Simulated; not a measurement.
# P2Co2Nb8, PBE: a self-consistent calculation at fixed positions

Program: an electronic-structure code (development build), plane waves with its own PAW datasets. The cell is disordered. It was generated, and needn't be a real material.

## Input

Lengths are in Å, energies in eV and positions fractional. Keys for the starting density, mixing and convergence are left out.

```yaml
crystal:
  lattice:
    - [5.929772, 0.285222, 0.550091]
    - [-1.111395, 5.917396, 1.051365]
    - [-0.094175, 1.652914, 6.029947]
  atoms:
    - { symbol: P, position: [0.436859, 0.801915, 0.77914] }
    - { symbol: P, position: [0.988974, 0.413291, 0.18073] }
    - { symbol: Co, position: [0.285378, 0.339315, 0.382253] }
    - { symbol: Co, position: [0.203319, 0.849421, 0.040894] }
    - { symbol: Nb, position: [0.969617, 0.135596, 0.735897] }
    - { symbol: Nb, position: [0.930826, 0.595186, 0.429662] }
    - { symbol: Nb, position: [0.711328, 0.080328, 0.438866] }
    - { symbol: Nb, position: [0.667009, 0.870604, 0.135501] }
    - { symbol: Nb, position: [0.026257, 0.691707, 0.783466] }
    - { symbol: Nb, position: [0.301135, 0.931209, 0.376788] }
    - { symbol: Nb, position: [0.240898, 0.294206, 0.958972] }
    - { symbol: Nb, position: [0.62054, 0.470805, 0.052087] }
kpoints:
  mp_grid: { grid: [3, 4, 3], shift: [0.5, 0.5, 0.5] }
magnetization:
  spin_polarized: false
scf:
  occupations: { method: fermi_dirac }
  lower_state_search: "off"
hamiltonian:
  pseudopotentials: { kind: paw }
  xc: pbe
basis:
  ecutwfc: 420
```

## Result

- Free energy: -48175.2148 eV per cell, -4014.6012 eV per atom (its zero depends on the PAW datasets)
- Energy extrapolated to zero smearing: -48175.0135 eV per cell
- Valence electrons: 148
- k-points at the start of the run: 18
- Spin: not polarised

Electrons near each atom are the smooth valence density's integral over a sphere (radii in Å: P 1.39, Co 1.39, Nb 1.40). The spheres may overlap, only waves up to 11 Å⁻¹ are summed, and the values aren't ionic charges.

| Atom | Electrons |
|---|---|
| P 1 | 5.16 |
| P 2 | 5.80 |
| Co 3 | 16.90 |
| Co 4 | 17.33 |
| Nb 5 | 11.76 |
| Nb 6 | 11.75 |
| Nb 7 | 11.82 |
| Nb 8 | 11.53 |
| Nb 9 | 12.08 |
| Nb 10 | 11.81 |
| Nb 11 | 11.76 |
| Nb 12 | 11.79 |

Long-wave Fourier components of the smooth valence density, as its integral over the cell times exp(-iG·r), in electrons:

| h k l | d, Å | Re | Im |
|---|---|---|---|
| 1 0 0 | 5.851 | 13.8 | -20.3 |
| 0 0 1 | 5.596 | 7.32 | -17.8 |
| 0 1 0 | 5.451 | 6.05 | 3.80 |
| 0 1 1 | 5.215 | -3.96 | 15.1 |
| 1 0 1 | 4.392 | -6.62 | 12.0 |
| 1 -1 0 | 4.383 | -0.56 | -6.58 |
| 1 -1 -1 | 3.938 | 10.2 | -9.21 |
| 1 1 1 | 3.850 | 17.5 | -0.25 |
| 1 0 -1 | 3.767 | -0.28 | -23.7 |
| 1 1 0 | 3.684 | -8.11 | 4.67 |
| 0 1 -1 | 3.254 | 1.04 | 12.2 |
| 1 -1 1 | 3.108 | 2.40 | -8.90 |
| 0 1 2 | 3.104 | 12.0 | -7.42 |
| 0 2 1 | 3.030 | 17.0 | 9.28 |

This state isn't known to be the ground state.
